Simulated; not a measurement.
# PbO6Li8, PBE: a self-consistent calculation at fixed positions

Program: an electronic-structure code (development build), plane waves with its own PAW datasets. The cell is disordered. It was generated, and needn't be a real material.

## Input

Lengths are in Å, energies in eV and positions fractional. Keys for the starting density, mixing and convergence are left out.

```yaml
crystal:
  lattice:
    - [6.010351, -0.139716, 0.211937]
    - [-0.25616, 4.57355, -1.16429]
    - [-0.597773, -0.048953, 5.34454]
  atoms:
    - { symbol: Pb, position: [0.826907, 0.424286, 0.198005] }
    - { symbol: O, position: [0.28526, 0.831657, 0.174894] }
    - { symbol: O, position: [0.079077, 0.301382, 0.891406] }
    - { symbol: O, position: [0.656353, 0.002965, 0.203877] }
    - { symbol: O, position: [0.61388, 0.325554, 0.861771] }
    - { symbol: O, position: [0.370391, 0.513223, 0.954868] }
    - { symbol: O, position: [0.807431, 0.089853, 0.833953] }
    - { symbol: Li, position: [0.953337, 0.910765, 0.512688] }
    - { symbol: Li, position: [0.969395, 0.883631, 0.063812] }
    - { symbol: Li, position: [0.477206, 0.196086, 0.496949] }
    - { symbol: Li, position: [0.238215, 0.416189, 0.244872] }
    - { symbol: Li, position: [0.346125, 0.082821, 0.895439] }
    - { symbol: Li, position: [0.60697, 0.736134, 0.83011] }
    - { symbol: Li, position: [0.213555, 0.619596, 0.667749] }
    - { symbol: Li, position: [0.852452, 0.399453, 0.649084] }
kpoints:
  mp_grid: { grid: [3, 4, 4], shift: [0.5, 0.5, 0.0] }
magnetization:
  spin_polarized: false
scf:
  occupations: { method: fermi_dirac }
  lower_state_search: "off"
hamiltonian:
  pseudopotentials: { kind: paw }
  xc: pbe
basis:
  ecutwfc: 420
```

## Result

- Free energy: -16938.7322 eV per cell, -1129.2488 eV per atom (its zero depends on the PAW datasets)
- Energy extrapolated to zero smearing: -16938.6724 eV per cell
- Valence electrons: 74
- k-points at the start of the run: 24
- Spin: not polarised

Electrons near each atom are the smooth valence density's integral over a sphere (radii in Å: Pb 1.40, O 0.95, Li 1.40). The spheres may overlap, only waves up to 11 Å⁻¹ are summed, and the values aren't ionic charges.

| Atom | Electrons |
|---|---|
| Pb 1 | 12.43 |
| O 2 | 5.48 |
| O 3 | 5.56 |
| O 4 | 5.59 |
| O 5 | 5.71 |
| O 6 | 5.55 |
| O 7 | 5.68 |
| Li 8 | 3.03 |
| Li 9 | 3.46 |
| Li 10 | 3.12 |
| Li 11 | 3.52 |
| Li 12 | 3.56 |
| Li 13 | 3.63 |
| Li 14 | 3.11 |
| Li 15 | 3.69 |

Long-wave Fourier components of the smooth valence density, as its integral over the cell times exp(-iG·r), in electrons:

| h k l | d, Å | Re | Im |
|---|---|---|---|
| 1 0 0 | 5.963 | 1.12 | 8.99 |
| 0 0 1 | 5.184 | 21.2 | -2.55 |
| 0 1 0 | 4.553 | -5.26 | -11.3 |
| 1 0 -1 | 4.123 | -4.03 | 1.55 |
| 0 1 -1 | 3.959 | -9.81 | -4.35 |
| 1 -1 0 | 3.823 | -11.5 | 4.52 |
| 1 0 1 | 3.731 | -0.52 | -1.47 |
| 1 1 0 | 3.444 | 7.50 | 0.74 |
| 1 -1 1 | 3.325 | -5.72 | 15.6 |
| 1 1 -1 | 3.273 | 9.57 | -7.02 |
| 0 1 1 | 3.055 | 3.38 | -4.74 |
| 2 0 0 | 2.982 | -9.70 | 5.86 |
| 1 -1 -1 | 2.877 | 4.99 | -3.07 |
| 2 0 -1 | 2.705 | -8.53 | -6.53 |

This state isn't known to be the ground state.
